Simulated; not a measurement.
# Ho2Te8Cs2, r2SCAN: a self-consistent calculation at fixed positions

Program: an electronic-structure code (development build), plane waves with its own PAW datasets. The cell is a known structure type with other elements put in, then strained and with its atoms displaced. It was generated, and needn't be a real material.

## Input

Lengths are in Å, energies in eV and positions fractional. Keys for the starting density, mixing and convergence are left out.

```yaml
crystal:
  lattice:
    - [6.659787, 0.003109, -0.021315]
    - [0.003109, 6.691288, -0.084097]
    - [-0.029201, -0.115211, 9.172749]
  atoms:
    - { symbol: Ho, position: [0.255815, 0.254312, 0.493158] }
    - { symbol: Ho, position: [0.799548, 0.743628, 0.521907] }
    - { symbol: Te, position: [0.594136, 0.124664, 0.326017] }
    - { symbol: Te, position: [0.39362, 0.656192, 0.286823] }
    - { symbol: Te, position: [0.905075, 0.380035, 0.309101] }
    - { symbol: Te, position: [0.086708, 0.924212, 0.3338] }
    - { symbol: Te, position: [0.614264, 0.375956, 0.727641] }
    - { symbol: Te, position: [0.362239, 0.883315, 0.709413] }
    - { symbol: Te, position: [0.878542, 0.079683, 0.678981] }
    - { symbol: Te, position: [0.088281, 0.610074, 0.697517] }
    - { symbol: Cs, position: [0.228587, 0.260178, 0.980981] }
    - { symbol: Cs, position: [0.70516, 0.767672, 0.984877] }
kpoints:
  mp_grid: { grid: [3, 3, 2], shift: [0.5, 0.5, 0.0] }
magnetization:
  spin_polarized: false
scf:
  occupations: { method: fermi_dirac }
  lower_state_search: standard
hamiltonian:
  pseudopotentials: { kind: paw }
  xc: r2scan
basis:
  ecutwfc: 500
```

## Result

- Free energy: -89996.0564 eV per cell, -7499.6714 eV per atom (its zero depends on the PAW datasets)
- Valence electrons: 188
- Spin: not polarised

Electrons near each atom are the smooth valence density's integral over a sphere (radii in Å: Ho 1.40, Te 1.40, Cs 1.40). The spheres may overlap, only waves up to 11 Å⁻¹ are summed, and the values aren't ionic charges.

| Atom | Electrons |
|---|---|
| Ho 1 | 18.94 |
| Ho 2 | 19.08 |
| Te 3 | 14.20 |
| Te 4 | 14.11 |
| Te 5 | 14.20 |
| Te 6 | 14.25 |
| Te 7 | 14.18 |
| Te 8 | 14.22 |
| Te 9 | 14.28 |
| Te 10 | 14.35 |
| Cs 11 | 6.71 |
| Cs 12 | 6.72 |

Long-wave Fourier components of the smooth valence density, as its integral over the cell times exp(-iG·r), in electrons:

| h k l | d, Å | Re | Im |
|---|---|---|---|
| 0 0 1 | 9.170 | -64.2 | 5.74 |
| 0 1 0 | 6.690 | 5.46 | 0.32 |
| 1 0 0 | 6.660 | 7.41 | -0.50 |
| 0 1 -1 | 5.470 | -1.02 | 2.59 |
| 1 0 -1 | 5.405 | -8.21 | -2.04 |
| 1 0 1 | 5.372 | -16.0 | 1.39 |
| 0 1 1 | 5.341 | -11.9 | -0.13 |
| 1 1 0 | 4.722 | -4.05 | 3.01 |
| 1 -1 0 | 4.718 | 4.15 | -5.37 |
| 0 0 2 | 4.585 | -30.6 | 7.22 |
| 1 1 -1 | 4.236 | 17.8 | -8.16 |
| 1 -1 1 | 4.218 | -2.59 | 9.86 |
| 1 -1 -1 | 4.173 | -17.8 | 8.13 |
| 1 1 1 | 4.160 | 2.30 | -8.94 |

This state isn't known to be the ground state.
